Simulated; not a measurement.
# Sr6Ga2N6, r2SCAN: a self-consistent calculation at fixed positions

Program: an electronic-structure code (development build), plane waves with its own PAW datasets. The cell is strained, with displaced atoms. It was generated, and needn't be a real material.

## Input

Lengths are in Å, energies in eV and positions fractional. Keys for the starting density, mixing and convergence are left out.

```yaml
crystal:
  lattice:
    - [7.531762, 0.09364, 0.032365]
    - [-3.684786, 6.431213, 0.073602]
    - [0.023088, 0.073956, 5.366972]
  atoms:
    - { symbol: Sr, position: [0.322713, 0.278551, 0.256564] }
    - { symbol: Sr, position: [0.056163, 0.364709, 0.74346] }
    - { symbol: Sr, position: [0.720087, 0.050742, 0.225046] }
    - { symbol: Sr, position: [0.640866, 0.690175, 0.755914] }
    - { symbol: Sr, position: [0.885668, 0.619054, 0.293674] }
    - { symbol: Sr, position: [0.300722, 0.948126, 0.723743] }
    - { symbol: Ga, position: [0.31672, 0.672926, 0.231402] }
    - { symbol: Ga, position: [0.667591, 0.339919, 0.75252] }
    - { symbol: "N", position: [0.06842, 0.360668, 0.248968] }
    - { symbol: "N", position: [0.698827, 0.106726, 0.738074] }
    - { symbol: "N", position: [0.635504, 0.701484, 0.223123] }
    - { symbol: "N", position: [0.916713, 0.600073, 0.739723] }
    - { symbol: "N", position: [0.316446, 0.881723, 0.205811] }
    - { symbol: "N", position: [0.38138, 0.303144, 0.768318] }
kpoints:
  mp_grid: { grid: [3, 3, 4], shift: [0.0, 0.5, 0.0] }
magnetization:
  spin_polarized: false
scf:
  occupations: { method: fermi_dirac, width: 0.03 }
  lower_state_search: "off"
hamiltonian:
  pseudopotentials: { kind: paw }
  xc: r2scan
basis:
  ecutwfc: 500
```

## Result

- Free energy: -31227.5066 eV per cell, -2230.5362 eV per atom (its zero depends on the PAW datasets)
- Energy extrapolated to zero smearing: -31227.5066 eV per cell
- Valence electrons: 116
- k-points at the start of the run: 19
- Spin: not polarised

Electrons near each atom are the smooth valence density's integral over a sphere (radii in Å: Sr 1.40, Ga 1.40, N 1.02). The spheres may overlap, only waves up to 11 Å⁻¹ are summed, and the values aren't ionic charges.

| Atom | Electrons |
|---|---|
| Sr 1 | 8.22 |
| Sr 2 | 8.23 |
| Sr 3 | 8.21 |
| Sr 4 | 8.22 |
| Sr 5 | 8.24 |
| Sr 6 | 8.15 |
| Ga 7 | 13.29 |
| Ga 8 | 12.90 |
| N 9 | 4.76 |
| N 10 | 4.83 |
| N 11 | 4.78 |
| N 12 | 4.84 |
| N 13 | 5.10 |
| N 14 | 4.76 |

Long-wave Fourier components of the smooth valence density, as the integral over the cell of the density times exp(-iG·r), in electrons:

| h k l | d, Å | Re | Im |
|---|---|---|---|
| 1 0 0 | 6.581 | -11.4 | 2.30 |
| 0 1 0 | 6.475 | -14.9 | -1.07 |
| 1 -1 0 | 6.440 | -12.9 | -0.08 |
| 0 0 1 | 5.365 | 1.12 | 0.51 |
| 1 0 1 | 4.202 | -20.2 | -2.80 |
| 0 1 1 | 4.188 | 19.9 | -1.37 |
| 1 -1 -1 | 4.136 | -20.2 | 5.21 |
| 1 0 -1 | 4.116 | 13.2 | 0.78 |
| 1 -1 1 | 4.109 | 20.1 | 2.31 |
| 0 1 -1 | 4.077 | -17.5 | 3.08 |
| 1 1 0 | 3.785 | -7.40 | -5.31 |
| 2 -1 0 | 3.765 | -1.89 | 4.57 |
| 1 -2 0 | 3.705 | -5.98 | 4.32 |
| 2 0 0 | 3.290 | -21.1 | 1.85 |

This state isn't known to be the ground state.
